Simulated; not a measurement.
# O6CoReSr2, r2SCAN: a self-consistent calculation at fixed positions

Program: an electronic-structure code (development build), plane waves with its own PAW datasets. The cell is disordered. It was generated, and needn't be a real material.

## Input

Lengths are in Å, energies in eV and positions fractional. Keys for the starting density, mixing and convergence are left out.

```yaml
crystal:
  lattice:
    - [4.790299, -0.491844, -0.719886]
    - [0.721359, 5.316792, 0.514028]
    - [0.013181, 0.121931, 4.939422]
  atoms:
    - { symbol: O, position: [0.012171, 0.193661, 0.21927] }
    - { symbol: O, position: [0.170775, 0.800267, 0.110757] }
    - { symbol: O, position: [0.863413, 0.689837, 0.978744] }
    - { symbol: O, position: [0.000156, 0.021158, 0.879225] }
    - { symbol: Co, position: [0.255769, 0.437059, 0.431733] }
    - { symbol: Re, position: [0.761457, 0.298177, 0.574598] }
    - { symbol: Sr, position: [0.454143, 0.18162, 0.035765] }
    - { symbol: Sr, position: [0.869129, 0.80609, 0.468429] }
    - { symbol: O, position: [0.262595, 0.069726, 0.579382] }
    - { symbol: O, position: [0.578186, 0.584123, 0.795934] }
kpoints:
  mp_grid: { grid: [4, 4, 4], shift: [0.0, 0.0, 0.5] }
magnetization:
  spin_polarized: false
scf:
  occupations: { method: fermi_dirac }
  lower_state_search: "off"
hamiltonian:
  pseudopotentials: { kind: paw }
  xc: r2scan
basis:
  ecutwfc: 500
```

## Result

- Free energy: -26516.8211 eV per cell, -2651.6821 eV per atom (its zero depends on the PAW datasets)
- Energy extrapolated to zero smearing: -26516.7017 eV per cell
- Valence electrons: 88
- k-points at the start of the run: 32
- Spin: not polarised

Electrons near each atom are the smooth valence density's integral over a sphere (radii in Å: O 0.95, Co 1.39, Re 1.40, Sr 1.40). The spheres may overlap, only waves up to 11 Å⁻¹ are summed, and the values aren't ionic charges.

| Atom | Electrons |
|---|---|
| O 1 | 5.55 |
| O 2 | 5.55 |
| O 3 | 5.49 |
| O 4 | 5.54 |
| Co 5 | 16.67 |
| Re 6 | 13.52 |
| Sr 7 | 8.25 |
| Sr 8 | 8.35 |
| O 9 | 5.53 |
| O 10 | 5.55 |

Long-wave Fourier components of the smooth valence density, as its integral over the cell times exp(-iG·r), in electrons:

| h k l | d, Å | Re | Im |
|---|---|---|---|
| 0 1 0 | 5.348 | -4.80 | -12.4 |
| 0 0 1 | 4.849 | -12.9 | -0.50 |
| 1 0 0 | 4.812 | 9.85 | -4.11 |
| 0 1 1 | 3.837 | 11.5 | 13.6 |
| 1 0 -1 | 3.707 | 12.2 | 9.11 |
| 1 1 0 | 3.644 | 4.37 | 7.27 |
| 1 -1 0 | 3.514 | 12.8 | -4.68 |
| 0 1 -1 | 3.389 | 13.3 | 10.2 |
| 1 0 1 | 3.184 | -12.3 | -1.76 |
| 1 -1 -1 | 3.147 | -7.54 | -14.7 |
| 1 1 -1 | 2.955 | -8.12 | -11.5 |
| 1 1 1 | 2.872 | 11.1 | -0.02 |
| 0 2 0 | 2.674 | -3.97 | 1.34 |
| 1 -1 1 | 2.617 | 7.60 | -9.70 |

This state isn't known to be the ground state.
